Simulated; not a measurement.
# Cu4Ce2Li2, r2SCAN: a self-consistent calculation at fixed positions

Program: an electronic-structure code (development build), plane waves with its own PAW datasets. The cell is a known structure type with other elements put in, at an estimated volume. It was generated, and needn't be a real material.

## Input

Lengths are in Å, energies in eV and positions fractional. Keys for the starting density, mixing and convergence are left out.

```yaml
crystal:
  lattice:
    - [3.98421719, 0.0, 0.0]
    - [1.9921081, -8.0975064, 0.0]
    - [0.0, 0.0, -4.05502753]
  atoms:
    - { symbol: Cu, position: [0.459, 0.082, 0.75] }
    - { symbol: Cu, position: [0.541, 0.918, 0.25] }
    - { symbol: Ce, position: [0.099, 0.802, 0.75] }
    - { symbol: Ce, position: [0.901, 0.198, 0.25] }
    - { symbol: Cu, position: [0.754, 0.492, 0.75] }
    - { symbol: Cu, position: [0.246, 0.508, 0.25] }
    - { symbol: Li, position: [0.316, 0.368, 0.75] }
    - { symbol: Li, position: [0.684, 0.632, 0.25] }
kpoints:
  mp_grid: { grid: [5, 3, 5], shift: [0.0, 0.5, 0.0] }
magnetization:
  spin_polarized: false
scf:
  occupations: { method: fermi_dirac }
  lower_state_search: standard
hamiltonian:
  pseudopotentials: { kind: paw }
  xc: r2scan
basis:
  ecutwfc: 500
```

## Result

- Free energy: -40113.4975 eV per cell, -5014.1872 eV per atom (its zero depends on the PAW datasets)
- Energy extrapolated to zero smearing: -40113.2746 eV per cell
- Valence electrons: 106
- k-points at the start of the run: 24
- Spin: not polarised

Electrons near each atom are the smooth valence density's integral over a sphere (radii in Å: Cu 1.40, Ce 1.40, Li 1.40). The spheres may overlap, only waves up to 11 Å⁻¹ are summed, and the values aren't ionic charges.

| Atom | Electrons |
|---|---|
| Cu 1 | 18.69 |
| Cu 2 | 18.69 |
| Ce 3 | 9.30 |
| Ce 4 | 9.30 |
| Cu 5 | 18.51 |
| Cu 6 | 18.51 |
| Li 7 | 3.44 |
| Li 8 | 3.44 |

Long-wave Fourier components of the smooth valence density, as its integral over the cell times exp(-iG·r), in electrons:

| h k l | d, Å | Re | Im |
|---|---|---|---|
| 0 1 0 | 8.098 | -1.80 | 0.00 |
| 0 2 0 | 4.049 | 38.0 | 0.00 |
| 1 0 0 | 3.869 | -21.5 | 0.00 |
| 1 1 0 | 3.869 | -21.5 | 0.00 |
| 0 1 1 | 3.626 | 8.96 | 0.00 |
| 0 1 -1 | 3.626 | -8.96 | 0.00 |
| 1 2 0 | 3.206 | -23.0 | 0.00 |
| 1 -1 0 | 3.206 | -23.0 | 0.00 |
| 0 2 1 | 2.865 | 12.9 | 0.00 |
| 0 2 -1 | 2.865 | -12.9 | 0.00 |
| 1 0 1 | 2.799 | -13.1 | 0.00 |
| 1 0 -1 | 2.799 | 13.1 | 0.00 |
| 1 1 1 | 2.799 | 13.1 | 0.00 |
| 1 1 -1 | 2.799 | -13.1 | 0.00 |

This state isn't known to be the ground state.
